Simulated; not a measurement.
# W2S3Se, PBE: a self-consistent calculation at fixed positions

Program: an electronic-structure code (development build), plane waves with its own PAW datasets. The cell is a crystal's, with a point defect. It was generated, and needn't be a real material.

## Input

Lengths are in Å, energies in eV and positions fractional. Keys for the starting density, mixing and convergence are left out.

```yaml
crystal:
  lattice:
    - [1.513494, 2.858513, 0.094759]
    - [-1.635955, 2.929216, 0.04176]
    - [0.207124, 0.308032, 12.747943]
  atoms:
    - { symbol: W, position: [0.323874, 0.342833, 0.249015] }
    - { symbol: W, position: [0.676051, 0.655849, 0.749934] }
    - { symbol: S, position: [0.324139, 0.320192, 0.623066] }
    - { symbol: Se, position: [0.678171, 0.650053, 0.124512] }
    - { symbol: S, position: [0.338938, 0.340526, 0.880423] }
    - { symbol: S, position: [0.664984, 0.6941, 0.384937] }
kpoints:
  mp_grid: { grid: [7, 6, 2], shift: [0.5, 0.5, 0.5] }
magnetization:
  spin_polarized: false
scf:
  occupations: { method: methfessel_paxton, width: 0.1301 }
  lower_state_search: "off"
hamiltonian:
  pseudopotentials: { kind: paw }
  xc: pbe
basis:
  ecutwfc: 420
```

## Result

- Free energy: -28948.3985 eV per cell, -4824.7331 eV per atom (its zero depends on the PAW datasets)
- Energy extrapolated to zero smearing: -28948.3985 eV per cell
- Valence electrons: 62
- k-points at the start of the run: 42
- Spin: not polarised

Electrons near each atom are the smooth valence density's integral over a sphere (radii in Å: W 1.40, S 1.32, Se 1.40). The spheres may overlap, only waves up to 11 Å⁻¹ are summed, and the values aren't ionic charges.

| Atom | Electrons |
|---|---|
| W 1 | 12.57 |
| W 2 | 12.44 |
| S 3 | 5.44 |
| Se 4 | 15.40 |
| S 5 | 5.38 |
| S 6 | 5.33 |

Long-wave Fourier components of the smooth valence density, as its integral over the cell times exp(-iG·r), in electrons:

| h k l | d, Å | Re | Im |
|---|---|---|---|
| 0 0 1 | 12.731 | 6.92 | -6.88 |
| 0 0 2 | 6.366 | -22.6 | -9.68 |
| 0 0 3 | 4.244 | -6.83 | -6.52 |
| 0 0 4 | 3.183 | -4.15 | 1.07 |
| 1 1 0 | 2.889 | -16.1 | -7.13 |
| 1 1 1 | 2.848 | -0.74 | -2.10 |
| 0 1 0 | 2.816 | -16.7 | 6.52 |
| 1 1 -1 | 2.788 | -3.49 | -7.72 |
| 0 1 -1 | 2.754 | -2.92 | 1.13 |
| 0 1 1 | 2.746 | -4.95 | 7.62 |
| 1 0 0 | 2.712 | -13.4 | 7.23 |
| 1 0 1 | 2.682 | -3.72 | 7.49 |
| 1 1 2 | 2.681 | -1.43 | 3.82 |
| 1 0 -1 | 2.625 | -1.31 | 2.67 |

This state isn't known to be the ground state.
